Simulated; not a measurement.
# La2O10Ge2Ta2, a composed functional: a self-consistent calculation at fixed positions

Program: an electronic-structure code (development build), plane waves with its own PAW datasets. The cell is a known structure type with other elements put in, at an estimated volume, with no exact symmetry. It was generated, and needn't be a real material.

## Input

Lengths are in Å, energies in eV and positions fractional. Keys for the starting density, mixing and convergence are left out.

```yaml
crystal:
  lattice:
    - [3.73210508, 4.43122909, -0.05567423]
    - [3.89299626, -4.55471262, 0.17490418]
    - [3.34537679, 0.11808861, -6.92641309]
  atoms:
    - { symbol: La, position: [0.321068, 0.672157, 0.256387] }
    - { symbol: La, position: [0.68185, 0.317435, 0.749202] }
    - { symbol: O, position: [0.063358, 0.940433, 0.247351] }
    - { symbol: O, position: [0.933296, 0.066751, 0.746722] }
    - { symbol: Ge, position: [0.310182, 0.674979, 0.755938] }
    - { symbol: Ge, position: [0.679591, 0.323007, 0.249825] }
    - { symbol: O, position: [0.646887, 0.739909, 0.585744] }
    - { symbol: O, position: [0.26246, 0.354996, 0.902098] }
    - { symbol: O, position: [0.350442, 0.262113, 0.406137] }
    - { symbol: O, position: [0.735695, 0.64288, 0.093164] }
    - { symbol: Ta, position: [0.992776, 0.001939, 0.000532] }
    - { symbol: Ta, position: [0.002969, 0.000733, 0.497194] }
    - { symbol: O, position: [0.296937, 0.891614, 0.893418] }
    - { symbol: O, position: [0.107008, 0.707313, 0.615891] }
    - { symbol: O, position: [0.696224, 0.098715, 0.110986] }
    - { symbol: O, position: [0.895926, 0.289388, 0.389195] }
kpoints:
  mp_grid: { grid: [4, 3, 3], shift: [0.5, 0.0, 0.0] }
magnetization:
  spin_polarized: false
scf:
  occupations: { method: gaussian, width: 0.0236 }
  lower_state_search: "off"
hamiltonian:
  pseudopotentials: { kind: paw }
  xc: { exchange: { slater: 0.55, b88: 0.45 }, correlation: lyp }
basis:
  ecutwfc: 420
```

## Result

- Free energy: -45814.8161 eV per cell, -2863.4260 eV per atom (its zero depends on the PAW datasets)
- Energy extrapolated to zero smearing: -45814.8136 eV per cell
- Valence electrons: 136
- k-points at the start of the run: 18
- Spin: not polarised

Electrons near each atom are the smooth valence density's integral over a sphere (radii in Å: La 1.40, O 0.95, Ge 1.40, Ta 1.40). The spheres may overlap, only waves up to 11 Å⁻¹ are summed, and the values aren't ionic charges.

| Atom | Electrons |
|---|---|
| La 1 | 8.18 |
| La 2 | 8.20 |
| O 3 | 5.77 |
| O 4 | 5.79 |
| Ge 5 | 13.98 |
| Ge 6 | 13.90 |
| O 7 | 5.63 |
| O 8 | 5.64 |
| O 9 | 5.68 |
| O 10 | 5.64 |
| Ta 11 | 11.64 |
| Ta 12 | 11.65 |
| O 13 | 5.72 |
| O 14 | 5.72 |
| O 15 | 5.74 |
| O 16 | 5.71 |

Long-wave Fourier components of the smooth valence density, as its integral over the cell times exp(-iG·r), in electrons:

| h k l | d, Å | Re | Im |
|---|---|---|---|
| 0 0 1 | 6.971 | 0.06 | -0.35 |
| 0 1 0 | 5.619 | 11.4 | -0.50 |
| 1 0 0 | 5.342 | 12.0 | -0.05 |
| 0 1 1 | 5.247 | -12.0 | 0.13 |
| 1 0 1 | 5.234 | 12.0 | 1.17 |
| 1 -1 0 | 4.487 | 3.52 | 0.98 |
| 1 -1 1 | 3.861 | -14.3 | -1.28 |
| 0 1 -1 | 3.830 | 19.8 | 0.79 |
| 1 1 1 | 3.799 | -1.53 | 0.71 |
| 1 -1 -1 | 3.690 | 12.9 | 1.53 |
| 1 0 -1 | 3.658 | -21.0 | -0.71 |
| 1 0 2 | 3.555 | 37.2 | 0.46 |
| 0 1 2 | 3.489 | 36.7 | 0.09 |
| 0 0 2 | 3.486 | -14.3 | 1.17 |

This state isn't known to be the ground state.
